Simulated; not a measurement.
# BiY, PBE: a self-consistent calculation at fixed positions

Program: an electronic-structure code (development build), plane waves with its own PAW datasets. The cell is a known structure type with other elements put in, then strained and with its atoms displaced. It was generated, and needn't be a real material.

## Input

Lengths are in Å, energies in eV and positions fractional. Keys for the starting density, mixing and convergence are left out.

```yaml
crystal:
  lattice:
    - [-0.013422, 3.057337, 3.042156]
    - [3.04996, -0.006703, 3.035437]
    - [3.045222, 3.04588, -0.001965]
  atoms:
    - { symbol: Bi, position: [0.506372, 0.498486, 0.509625] }
    - { symbol: "Y", position: [0.989526, 0.00409, 0.989624] }
kpoints:
  mp_grid: { grid: [5, 5, 5], shift: [0.5, 0.0, 0.0] }
magnetization:
  spin_polarized: false
scf:
  occupations: { method: gaussian, width: 0.0286 }
  lower_state_search: "off"
hamiltonian:
  pseudopotentials: { kind: paw }
  xc: pbe
basis:
  ecutwfc: 420
```

## Result

- Free energy: -16246.8522 eV per cell, -8123.4261 eV per atom (its zero depends on the PAW datasets)
- Energy extrapolated to zero smearing: -16246.8519 eV per cell
- Valence electrons: 26
- k-points at the start of the run: 63
- Spin: not polarised

Electrons near each atom are the smooth valence density's integral over a sphere (radii in Å: Bi 1.40, Y 1.40). The spheres may overlap, only waves up to 11 Å⁻¹ are summed, and the values aren't ionic charges.

| Atom | Electrons |
|---|---|
| Bi 1 | 13.17 |
| Y 2 | 8.93 |

Long-wave Fourier components of the smooth valence density, as the integral over the cell of the density times exp(-iG·r), in electrons:

| h k l | d, Å | Re | Im |
|---|---|---|---|
| 1 0 0 | 3.534 | -3.14 | 0.79 |
| 0 1 0 | 3.523 | -3.14 | -0.25 |
| 0 0 1 | 3.516 | -3.13 | 0.97 |
| 1 1 1 | 3.513 | -3.13 | 1.50 |
| 1 0 1 | 3.055 | 13.3 | -0.12 |
| 0 1 1 | 3.054 | 13.4 | -0.20 |
| 1 1 0 | 3.040 | 13.3 | -0.04 |
| 1 -1 0 | 2.166 | 8.27 | 0.06 |
| 1 0 -1 | 2.158 | 8.23 | 0.10 |
| 2 1 1 | 2.156 | 8.14 | -0.08 |
| 1 1 2 | 2.154 | 8.11 | -0.19 |
| 0 1 -1 | 2.153 | 8.17 | 0.05 |
| 1 2 1 | 2.151 | 8.16 | -0.14 |
| 1 -1 -1 | 1.846 | -1.21 | 0.04 |

This state isn't known to be the ground state.
